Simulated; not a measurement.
# Cd8Ti4, PBEsol with spin-orbit coupling: a self-consistent calculation at fixed positions

Program: an electronic-structure code (development build), plane waves with its own PAW datasets. The cell is a known structure type with other elements put in, at an estimated volume. It was generated, and needn't be a real material.

## Input

Lengths are in Å, energies in eV and positions fractional. Keys for the starting density, mixing and convergence are left out.

```yaml
crystal:
  lattice:
    - [5.730554, 0.0, 0.0]
    - [-2.865277, 4.962808, 0.0]
    - [0.0, 0.0, 9.301111]
  atoms:
    - { symbol: Cd, position: [0.833, 0.666, 0.25] }
    - { symbol: Cd, position: [0.167, 0.833, 0.75] }
    - { symbol: Cd, position: [0.334, 0.167, 0.25] }
    - { symbol: Cd, position: [0.167, 0.334, 0.75] }
    - { symbol: Cd, position: [0.833, 0.167, 0.25] }
    - { symbol: Cd, position: [0.666, 0.833, 0.75] }
    - { symbol: Cd, position: [0.0, 0.0, 0.0] }
    - { symbol: Cd, position: [0.0, 0.0, 0.5] }
    - { symbol: Ti, position: [0.3333, 0.6667, 0.0625] }
    - { symbol: Ti, position: [0.6666, 0.3333, 0.5625] }
    - { symbol: Ti, position: [0.3333, 0.6667, 0.4375] }
    - { symbol: Ti, position: [0.6667, 0.3334, 0.9375] }
kpoints:
  mp_grid: { grid: [4, 4, 2], shift: [0.0, 0.0, 0.5] }
magnetization:
  noncollinear: true
  spin_orbit: true
scf:
  occupations: { method: fermi_dirac }
hamiltonian:
  pseudopotentials: { kind: paw_fr }
  xc: pbesol
basis:
  ecutwfc: 420
```

## Result

- Free energy: -75386.5456 eV per cell, -6282.2121 eV per atom (its zero depends on the PAW datasets)
- Energy extrapolated to zero smearing: -75386.2141 eV per cell
- Valence electrons: 208
- k-points at the start of the run: 10
- Spin: spinor wavefunctions, with every site's spin moment under 0.01 μB

Electrons near each atom are the smooth valence density's integral over a sphere (radii in Å: Cd 1.40, Ti 1.40). The spheres may overlap, only waves up to 11 Å⁻¹ are summed, and the values aren't ionic charges.

| Atom | Electrons |
|---|---|
| Cd 1 | 18.84 |
| Cd 2 | 18.84 |
| Cd 3 | 18.84 |
| Cd 4 | 18.84 |
| Cd 5 | 18.84 |
| Cd 6 | 18.84 |
| Cd 7 | 18.85 |
| Cd 8 | 18.85 |
| Ti 9 | 10.39 |
| Ti 10 | 10.39 |
| Ti 11 | 10.39 |
| Ti 12 | 10.39 |

Long-wave Fourier components of the smooth valence density, as its integral over the cell times exp(-iG·r), in electrons:

| h k l | d, Å | Re | Im |
|---|---|---|---|
| 0 1 0 | 4.963 | 31.5 | 0.00 |
| 1 0 0 | 4.963 | 31.5 | 0.00 |
| 1 -1 0 | 4.963 | 31.5 | -0.01 |
| 0 0 2 | 4.651 | -40.1 | 0.00 |
| 0 1 1 | 4.378 | -16.3 | 0.00 |
| 0 1 -1 | 4.378 | 16.3 | 0.00 |
| 1 0 1 | 4.378 | 16.3 | 0.00 |
| 1 0 -1 | 4.378 | -16.3 | 0.00 |
| 1 -1 1 | 4.378 | -16.3 | 0.00 |
| 1 -1 -1 | 4.378 | 16.3 | 0.00 |
| 0 1 2 | 3.393 | 3.63 | 0.00 |
| 0 1 -2 | 3.393 | 3.63 | 0.00 |
| 1 0 2 | 3.393 | 3.63 | 0.00 |
| 1 0 -2 | 3.393 | 3.63 | 0.00 |

A later search on this cell and these settings reached a state 36 meV per atom lower, so the state above isn't the ground state.
